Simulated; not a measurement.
# Se2CrKB, PBE: a self-consistent calculation at fixed positions

Program: an electronic-structure code (development build), plane waves with its own PAW datasets. The cell is a crystal's, with a point defect. It was generated, and needn't be a real material.

## Input

Lengths are in Å, energies in eV and positions fractional. Keys for the starting density, mixing and convergence are left out.

```yaml
crystal:
  lattice:
    - [0.000261, 3.941034, 0.051527]
    - [3.323491, -1.970291, -0.047256]
    - [-1.057895, 1.870236, -7.526844]
  atoms:
    - { symbol: Se, position: [0.808138, 0.744165, 0.185276] }
    - { symbol: Se, position: [0.202205, 0.252211, 0.833036] }
    - { symbol: Cr, position: [0.495526, 0.961276, 0.999323] }
    - { symbol: K, position: [0.963674, 0.490897, 0.509167] }
    - { symbol: B, position: [0.916411, 0.586965, 0.928532] }
kpoints:
  mp_grid: { grid: [5, 6, 3], shift: [0.0, 0.5, 0.0] }
magnetization:
  spin_polarized: false
scf:
  occupations: { method: fermi_dirac }
  lower_state_search: "off"
hamiltonian:
  pseudopotentials: { kind: paw }
  xc: pbe
basis:
  ecutwfc: 420
```

## Result

- Free energy: -16009.3128 eV per cell, -3201.8626 eV per atom (its zero depends on the PAW datasets)
- Energy extrapolated to zero smearing: -16009.2689 eV per cell
- Valence electrons: 58
- k-points at the start of the run: 45
- Spin: not polarised

Electrons near each atom are the smooth valence density's integral over a sphere (radii in Å: Se 1.40, Cr 1.40, K 1.40, B 1.15). The spheres may overlap, only waves up to 11 Å⁻¹ are summed, and the values aren't ionic charges.

| Atom | Electrons |
|---|---|
| Se 1 | 15.26 |
| Se 2 | 15.27 |
| Cr 3 | 13.64 |
| K 4 | 7.86 |
| B 5 | 3.03 |

Long-wave Fourier components of the smooth valence density, as its integral over the cell times exp(-iG·r), in electrons:

| h k l | d, Å | Re | Im |
|---|---|---|---|
| 0 0 1 | 7.557 | 20.9 | 0.88 |
| 0 0 2 | 3.779 | 2.88 | 2.54 |
| 1 0 0 | 3.361 | 4.28 | 1.52 |
| 1 -1 1 | 3.337 | -2.05 | 0.88 |
| 0 1 0 | 3.294 | 2.33 | 2.90 |
| 1 -1 0 | 3.273 | 5.69 | -1.14 |
| 1 0 1 | 3.234 | 8.17 | -2.04 |
| 0 1 -1 | 3.178 | -6.41 | 2.76 |
| 1 0 -1 | 2.930 | -27.7 | -1.85 |
| 0 1 1 | 2.883 | 31.2 | 1.58 |
| 1 -1 2 | 2.872 | -30.9 | 3.16 |
| 1 -1 -1 | 2.753 | 9.90 | 2.54 |
| 1 0 2 | 2.695 | 7.12 | -0.43 |
| 0 1 -2 | 2.664 | -11.7 | 0.36 |

This state isn't known to be the ground state.
